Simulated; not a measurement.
# W2BiCuO8, a composed functional: a self-consistent calculation at fixed positions

Program: an electronic-structure code (development build), plane waves with its own PAW datasets. The cell matches entry 2002544 of the Crystallography Open Database, at 1.016 times its volume per atom. It carries a charge of +2 e.

## Input

Lengths are in Å, energies in eV and positions fractional. Keys for the starting density, mixing and convergence are left out.

```yaml
crystal:
  lattice:
    - [6.10542654, 0.0, 0.0]
    - [-2.11932885, 5.73543207, 0.0]
    - [-0.16332066, -2.1089052, 4.56573125]
  atoms:
    - { symbol: W, position: [0.0449, 0.6198, 0.3987] }
    - { symbol: W, position: [0.3816, 0.5812, 0.8943] }
    - { symbol: Bi, position: [0.7119, 0.0995, 0.6489] }
    - { symbol: Cu, position: [0.2125, 0.1007, 0.1463] }
    - { symbol: O, position: [0.167, 0.794, 0.186] }
    - { symbol: O, position: [0.943, 0.847, 0.621] }
    - { symbol: O, position: [0.796, 0.367, 0.119] }
    - { symbol: O, position: [0.204, 0.392, 0.102] }
    - { symbol: O, position: [0.497, 0.365, 0.647] }
    - { symbol: O, position: [0.66, 0.815, 0.096] }
    - { symbol: O, position: [0.047, 0.411, 0.617] }
    - { symbol: O, position: [0.371, 0.792, 0.685] }
kpoints:
  mp_grid: { grid: [3, 4, 4], shift: [0.5, 0.5, 0.5] }
magnetization:
  spin_polarized: false
scf:
  occupations: { method: fermi_dirac }
  lower_state_search: "off"
hamiltonian:
  pseudopotentials: { kind: paw }
  xc:
    exchange: { pbe: { weight: 1.0, kappa: 1.125, mu: 0.1255 } }
    correlation: lda
total_charge: 2
basis:
  ecutwfc: 420
```

## Result

- Free energy: -44176.5994 eV per cell, -3681.3833 eV per atom (its zero depends on the PAW datasets)
- Energy extrapolated to zero smearing: -44176.4812 eV per cell
- Valence electrons: 108
- k-points at the start of the run: 24
- Spin: not polarised

Electrons near each atom are the smooth valence density's integral over a sphere (radii in Å: W 1.40, Bi 1.40, Cu 1.40, O 0.95). The spheres may overlap, only waves up to 11 Å⁻¹ are summed, and the values aren't ionic charges.

| Atom | Electrons |
|---|---|
| W 1 | 13.78 |
| W 2 | 13.41 |
| Bi 3 | 12.39 |
| Cu 4 | 18.32 |
| O 5 | 5.80 |
| O 6 | 5.74 |
| O 7 | 5.70 |
| O 8 | 5.74 |
| O 9 | 5.65 |
| O 10 | 5.69 |
| O 11 | 5.70 |
| O 12 | 5.71 |

Long-wave Fourier components of the smooth valence density, as the integral over the cell of the density times exp(-iG·r), in electrons:

| h k l | d, Å | Re | Im |
|---|---|---|---|
| 1 0 0 | 5.622 | 7.81 | -19.6 |
| 0 1 0 | 5.207 | -2.15 | 1.34 |
| 1 -1 0 | 4.881 | -5.35 | 4.32 |
| 0 0 1 | 4.566 | 4.99 | -2.65 |
| 0 1 -1 | 4.491 | 2.58 | 0.66 |
| 1 0 -1 | 3.929 | 5.38 | 2.49 |
| 1 -1 1 | 3.794 | -1.70 | -1.55 |
| 1 1 -1 | 3.280 | 16.4 | -36.5 |
| 1 0 1 | 3.254 | -22.9 | -28.7 |
| 1 1 0 | 3.243 | 1.48 | 4.28 |
| 2 -1 0 | 3.011 | -14.1 | -23.8 |
| 1 -1 -1 | 3.010 | 32.6 | 9.24 |
| 1 -2 1 | 2.907 | 17.3 | -27.6 |
| 0 1 1 | 2.885 | -0.50 | -8.77 |

This state isn't known to be the ground state.
